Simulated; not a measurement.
# C3OH3, r2SCAN: a self-consistent calculation at fixed positions

Program: an electronic-structure code (development build), plane waves with its own PAW datasets. The system is an isolated atom, molecule or cluster in a periodic box.

## Input

Lengths are in Å, energies in eV and positions fractional. Keys for the starting density, mixing and convergence are left out.

```yaml
crystal:
  lattice:
    - [9.492837, 0.0, 0.0]
    - [0.0, 14.001632, 0.0]
    - [0.0, 0.0, 11.230592]
  atoms:
    - { symbol: C, position: [0.520959702, 0.364561594, 0.48952914], spin: 1.0 }
    - { symbol: C, position: [0.510568296, 0.468526944, 0.530952559] }
    - { symbol: C, position: [0.508200003, 0.549530702, 0.565132128] }
    - { symbol: O, position: [0.49041146, 0.644287503, 0.599533847] }
    - { symbol: H, position: [0.466424533, 0.316626988, 0.544301219] }
    - { symbol: H, position: [0.482127058, 0.358434382, 0.400466153] }
    - { symbol: H, position: [0.533575467, 0.683373012, 0.541390982] }
kpoints:
  mp_grid: { grid: [1, 1, 1], shift: [0.0, 0.0, 0.0] }
magnetization:
  spin_polarized: true
scf:
  occupations: { method: gaussian, width: 0.0491 }
hamiltonian:
  pseudopotentials: { kind: paw }
  xc: r2scan
basis:
  ecutwfc: 500
```

## Result

- Free energy: -1366.0303 eV per cell, -195.1472 eV per atom (its zero depends on the PAW datasets)
- Energy extrapolated to zero smearing: -1366.0303 eV per cell
- Valence electrons: 21
- k-points at the start of the run: 1
- Spin: collinear
- Total spin moment of the cell: about 1.0 μB

Electrons near each atom are the smooth valence density's integral over a sphere (radii in Å: C 1.06, O 0.95, H 0.66). The spheres may overlap, only waves up to 11 Å⁻¹ are summed, and the values aren't ionic charges. The spin moments are the program's own, from other spheres that don't overlap.

| Atom | Electrons | Spin moment, μB |
|---|---|---|
| C 1 | 4.25 | 0.15 |
| C 2 | 4.54 | -0.03 |
| C 3 | 4.73 | 0.07 |
| O 4 | 5.97 | 0.01 |
| H 5 | 0.92 | 0.00 |
| H 6 | 0.90 | 0.00 |
| H 7 | 1.10 | 0.00 |

Long-wave Fourier components of the smooth valence density, as its integral over the cell times exp(-iG·r), in electrons:

| h k l | d, Å | Re | Im |
|---|---|---|---|
| 0 1 0 | 14.002 | -15.3 | 1.33 |
| 0 0 1 | 11.231 | -18.5 | 5.49 |
| 1 0 0 | 9.493 | -19.8 | 0.47 |
| 0 1 1 | 8.761 | 9.88 | -4.46 |
| 0 1 -1 | 8.761 | 17.1 | 3.47 |
| 1 1 0 | 7.857 | 14.7 | -1.83 |
| 1 -1 0 | 7.857 | 14.1 | 0.91 |
| 1 0 1 | 7.250 | 17.5 | -5.72 |
| 1 0 -1 | 7.250 | 17.3 | 4.73 |
| 0 2 0 | 7.001 | 3.24 | -1.69 |
| 1 1 1 | 6.438 | -9.55 | 4.88 |
| 1 1 -1 | 6.438 | -16.5 | -2.83 |
| 1 -1 1 | 6.438 | -15.9 | 3.58 |
| 1 -1 -1 | 6.438 | -8.99 | -3.77 |

This state isn't known to be the ground state.
